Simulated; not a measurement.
# Au2Cr2S4, PBEsol +U: a self-consistent calculation at fixed positions

Program: an electronic-structure code (development build), plane waves with its own PAW datasets. The cell matches entry 1510099 of the Crystallography Open Database, at 0.961 times its volume per atom.

## Input

Lengths are in Å, energies in eV and positions fractional. Keys for the starting density, mixing and convergence are left out.

```yaml
crystal:
  lattice:
    - [1.71843363, 0.99213474, 7.06098914]
    - [-3.43686725, 1.98426948, 14.12197828]
    - [0.0, -1.98427935, 7.06098914]
  atoms:
    - { symbol: Au, position: [0.8327, 0.4164, 0.8327] }
    - { symbol: Au, position: [0.8327, 0.9164, 0.8327] }
    - { symbol: Cr, position: [0.3333, 0.16665, 0.3333], spin: 3, spin_axis: [1.0, 0.0, 0.0] }
    - { symbol: Cr, position: [0.3333, 0.66665, 0.3333], spin: 3, spin_axis: [-0.5, 0.86602, 0.0] }
    - { symbol: S, position: [0.9403, 0.4702, 0.9403] }
    - { symbol: S, position: [0.9403, 0.9702, 0.9403] }
    - { symbol: S, position: [0.7253, 0.3627, 0.7253] }
    - { symbol: S, position: [0.7253, 0.8627, 0.7253] }
kpoints:
  mp_grid: { grid: [6, 3, 6], shift: [0.0, 0.5, 0.0] }
magnetization:
  noncollinear: true
  spin_orbit: false
scf:
  occupations: { method: fermi_dirac }
hamiltonian:
  pseudopotentials: { kind: paw }
  xc: pbesol
  hubbard:
    projectors: all-electron-ortho-atomic
    sites: [{ species: Cr, l: d, u: 2.96, j: 0.78 }]
basis:
  ecutwfc: 420
```

## Result

- Free energy: -36253.7513 eV per cell, -4531.7189 eV per atom (its zero depends on the PAW datasets)
- Energy extrapolated to zero smearing: -36253.7510 eV per cell
- Valence electrons: 90
- k-points at the start of the run: 108
- Spin: spinor wavefunctions
- Total spin moment of the cell: about (0.2, 0.4, 0.0) μB

Electrons near each atom are the smooth valence density's integral over a sphere (radii in Å: Au 1.40, Cr 1.40, S 1.32). The spheres may overlap, only waves up to 11 Å⁻¹ are summed, and the values aren't ionic charges. The spin moments are the program's own, under a smooth weight round each atom that overlaps its neighbours', so an atom can show some of a neighbour's spin and they needn't add up to the total.

| Atom | Electrons | Spin moment (x, y, z), μB |
|---|---|---|
| Au 1 | 17.92 | 0.00, 0.00, 0.00 |
| Au 2 | 17.92 | 0.00, 0.00, 0.00 |
| Cr 3 | 13.69 | 2.24, -1.07, 0.00 |
| Cr 4 | 13.69 | -2.05, 1.41, 0.00 |
| S 5 | 5.61 | -0.02, 0.02, 0.00 |
| S 6 | 5.61 | 0.02, -0.01, 0.00 |
| S 7 | 5.63 | 0.02, -0.01, 0.00 |
| S 8 | 5.63 | -0.02, 0.02, 0.00 |

Eigenvalues of the Hubbard occupation matrices (spin and orbital together):

- Cr 3 3d: 0.06 0.09 0.09 0.36 0.38 0.45 0.47 0.97 0.98 0.98
- Cr 4 3d: 0.06 0.09 0.09 0.36 0.38 0.45 0.47 0.97 0.98 0.98

Long-wave Fourier components of the smooth valence density, as its integral over the cell times exp(-iG·r), in electrons:

| h k l | d, Å | Re | Im |
|---|---|---|---|
| 1 2 1 | 7.061 | 0.14 | -0.29 |
| 2 4 2 | 3.530 | 39.1 | 0.48 |
| 0 0 1 | 2.947 | 6.05 | 10.7 |
| 1 0 0 | 2.947 | 6.05 | 10.7 |
| 0 2 0 | 2.947 | 6.06 | 10.7 |
| 0 2 1 | 2.865 | -21.4 | 36.7 |
| 1 0 1 | 2.865 | -21.5 | 36.7 |
| 1 2 0 | 2.865 | -21.4 | 36.7 |
| 1 2 2 | 2.595 | -14.8 | -26.1 |
| 2 2 1 | 2.595 | -14.8 | -26.1 |
| 1 4 1 | 2.595 | -14.8 | -26.1 |
| 1 4 2 | 2.436 | -1.60 | 3.24 |
| 2 2 2 | 2.436 | -1.59 | 3.25 |
| 2 4 1 | 2.436 | -1.60 | 3.24 |

This state isn't known to be the ground state.
